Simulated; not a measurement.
# Rh3Ho3In3, PBE: a self-consistent calculation at fixed positions

Program: an electronic-structure code (development build), plane waves with its own PAW datasets. The cell is a known structure type with other elements put in, at an estimated volume. It was generated, and needn't be a real material.

## Input

Lengths are in Å, energies in eV and positions fractional. Keys for the starting density, mixing and convergence are left out.

```yaml
crystal:
  lattice:
    - [7.25152, 0.0, 0.0]
    - [-3.62576, 6.280004, 0.0]
    - [0.0, 0.0, 3.876992]
  atoms:
    - { symbol: Rh, position: [0.3333, 0.6667, 0.0] }
    - { symbol: Rh, position: [0.6667, 0.3333, 0.0] }
    - { symbol: Ho, position: [0.605, 0.0, 0.5] }
    - { symbol: Ho, position: [0.395, 0.395, 0.5] }
    - { symbol: Ho, position: [0.0, 0.605, 0.5] }
    - { symbol: Rh, position: [0.0, 0.0, 0.5] }
    - { symbol: In, position: [0.265, 0.0, 0.0] }
    - { symbol: In, position: [0.735, 0.735, 0.0] }
    - { symbol: In, position: [0.0, 0.265, 0.0] }
kpoints:
  mp_grid: { grid: [3, 3, 5], shift: [0.0, 0.0, 0.0] }
magnetization:
  spin_polarized: false
scf:
  occupations: { method: fermi_dirac, width: 0.0362 }
  lower_state_search: "off"
hamiltonian:
  pseudopotentials: { kind: paw }
  xc: pbe
basis:
  ecutwfc: 420
```

## Result

- Free energy: -69957.4794 eV per cell, -7773.0533 eV per atom (its zero depends on the PAW datasets)
- Energy extrapolated to zero smearing: -69957.2247 eV per cell
- Valence electrons: 153
- k-points at the start of the run: 12
- Spin: not polarised

Electrons near each atom are the smooth valence density's integral over a sphere (radii in Å: Rh 1.40, Ho 1.40, In 1.40). The spheres may overlap, only waves up to 11 Å⁻¹ are summed, and the values aren't ionic charges.

| Atom | Electrons |
|---|---|
| Rh 1 | 16.38 |
| Rh 2 | 16.38 |
| Ho 3 | 19.09 |
| Ho 4 | 19.09 |
| Ho 5 | 19.09 |
| Rh 6 | 16.47 |
| In 7 | 11.74 |
| In 8 | 11.74 |
| In 9 | 11.74 |

Long-wave Fourier components of the smooth valence density, as its integral over the cell times exp(-iG·r), in electrons:

| h k l | d, Å | Re | Im |
|---|---|---|---|
| 0 1 0 | 6.280 | -1.67 | 0.00 |
| 1 0 0 | 6.280 | -1.67 | 0.00 |
| 1 -1 0 | 6.280 | -1.69 | 0.00 |
| 0 0 1 | 3.877 | -7.00 | 0.00 |
| 1 1 0 | 3.626 | 6.46 | 14.3 |
| 2 -1 0 | 3.626 | 6.46 | -14.3 |
| 1 -2 0 | 3.626 | 6.46 | 14.3 |
| 0 1 1 | 3.299 | -8.21 | 0.00 |
| 0 1 -1 | 3.299 | -8.21 | 0.00 |
| 1 0 1 | 3.299 | -8.21 | 0.00 |
| 1 0 -1 | 3.299 | -8.21 | 0.00 |
| 1 -1 1 | 3.299 | -8.22 | 0.00 |
| 1 -1 -1 | 3.299 | -8.22 | 0.00 |
| 0 2 0 | 3.140 | 13.4 | 0.00 |

This state isn't known to be the ground state.
